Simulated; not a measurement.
# O9P3NaTi, r2SCAN: a self-consistent calculation at fixed positions

Program: an electronic-structure code (development build), plane waves with its own PAW datasets. The cell is a known structure type with other elements put in, at an estimated volume. It was generated, and needn't be a real material.

## Input

Lengths are in Å, energies in eV and positions fractional. Keys for the starting density, mixing and convergence are left out.

```yaml
crystal:
  lattice:
    - [4.85916138, 2.80543735, 2.23838755]
    - [-4.85916138, 2.80543735, 2.23838755]
    - [0.0, -5.61087568, 2.23838755]
  atoms:
    - { symbol: O, position: [0.6401, 0.9022, 0.9425] }
    - { symbol: O, position: [0.9425, 0.6401, 0.9022] }
    - { symbol: O, position: [0.9022, 0.9425, 0.6401] }
    - { symbol: P, position: [0.4795, 0.0311, 0.8974] }
    - { symbol: P, position: [0.8974, 0.4795, 0.0311] }
    - { symbol: P, position: [0.0311, 0.8974, 0.4795] }
    - { symbol: O, position: [0.2751, 0.8695, 0.6217] }
    - { symbol: O, position: [0.6217, 0.2751, 0.8695] }
    - { symbol: O, position: [0.8695, 0.6217, 0.2751] }
    - { symbol: Na, position: [0.4933, 0.4933, 0.4933] }
    - { symbol: O, position: [0.3653, 0.0995, 0.0686] }
    - { symbol: O, position: [0.0686, 0.3653, 0.0995] }
    - { symbol: O, position: [0.0995, 0.0686, 0.3653] }
    - { symbol: Ti, position: [0.0, 0.0, 0.0] }
kpoints:
  mp_grid: { grid: [4, 4, 4], shift: [0.0, 0.0, 0.0] }
magnetization:
  spin_polarized: false
scf:
  occupations: { method: fermi_dirac }
  lower_state_search: "off"
hamiltonian:
  pseudopotentials: { kind: paw }
  xc: r2scan
basis:
  ecutwfc: 500
```

## Result

- Free energy: -11394.1569 eV per cell, -813.8684 eV per atom (its zero depends on the PAW datasets)
- Energy extrapolated to zero smearing: -11393.9858 eV per cell
- Valence electrons: 90
- k-points at the start of the run: 14
- Spin: not polarised

Electrons near each atom are the smooth valence density's integral over a sphere (radii in Å: O 0.95, P 1.39, Na 1.40, Ti 1.40). The spheres may overlap, only waves up to 11 Å⁻¹ are summed, and the values aren't ionic charges.

| Atom | Electrons |
|---|---|
| O 1 | 6.10 |
| O 2 | 6.10 |
| O 3 | 6.10 |
| P 4 | 10.91 |
| P 5 | 10.91 |
| P 6 | 10.91 |
| O 7 | 6.17 |
| O 8 | 6.17 |
| O 9 | 6.17 |
| Na 10 | 8.15 |
| O 11 | 6.08 |
| O 12 | 6.08 |
| O 13 | 6.08 |
| Ti 14 | 11.98 |

Long-wave Fourier components of the smooth valence density, as its integral over the cell times exp(-iG·r), in electrons:

| h k l | d, Å | Re | Im |
|---|---|---|---|
| 0 0 1 | 5.249 | 15.5 | 2.65 |
| 0 1 0 | 5.249 | 15.5 | 2.65 |
| 1 0 0 | 5.249 | 15.5 | 2.65 |
| 1 -1 0 | 4.859 | 12.7 | -17.0 |
| 0 1 -1 | 4.859 | 12.7 | -17.0 |
| 1 0 -1 | 4.859 | 12.7 | 17.0 |
| 1 -1 1 | 3.566 | -12.1 | -6.16 |
| 1 -1 -1 | 3.566 | -12.1 | 6.16 |
| 1 1 -1 | 3.566 | -12.1 | -6.16 |
| 0 1 1 | 3.119 | 2.33 | -0.41 |
| 1 0 1 | 3.119 | 2.33 | -0.41 |
| 1 1 0 | 3.119 | 2.33 | -0.41 |
| 0 1 -2 | 2.875 | 5.93 | 1.44 |
| 0 2 -1 | 2.875 | 8.08 | 0.11 |

This state isn't known to be the ground state.
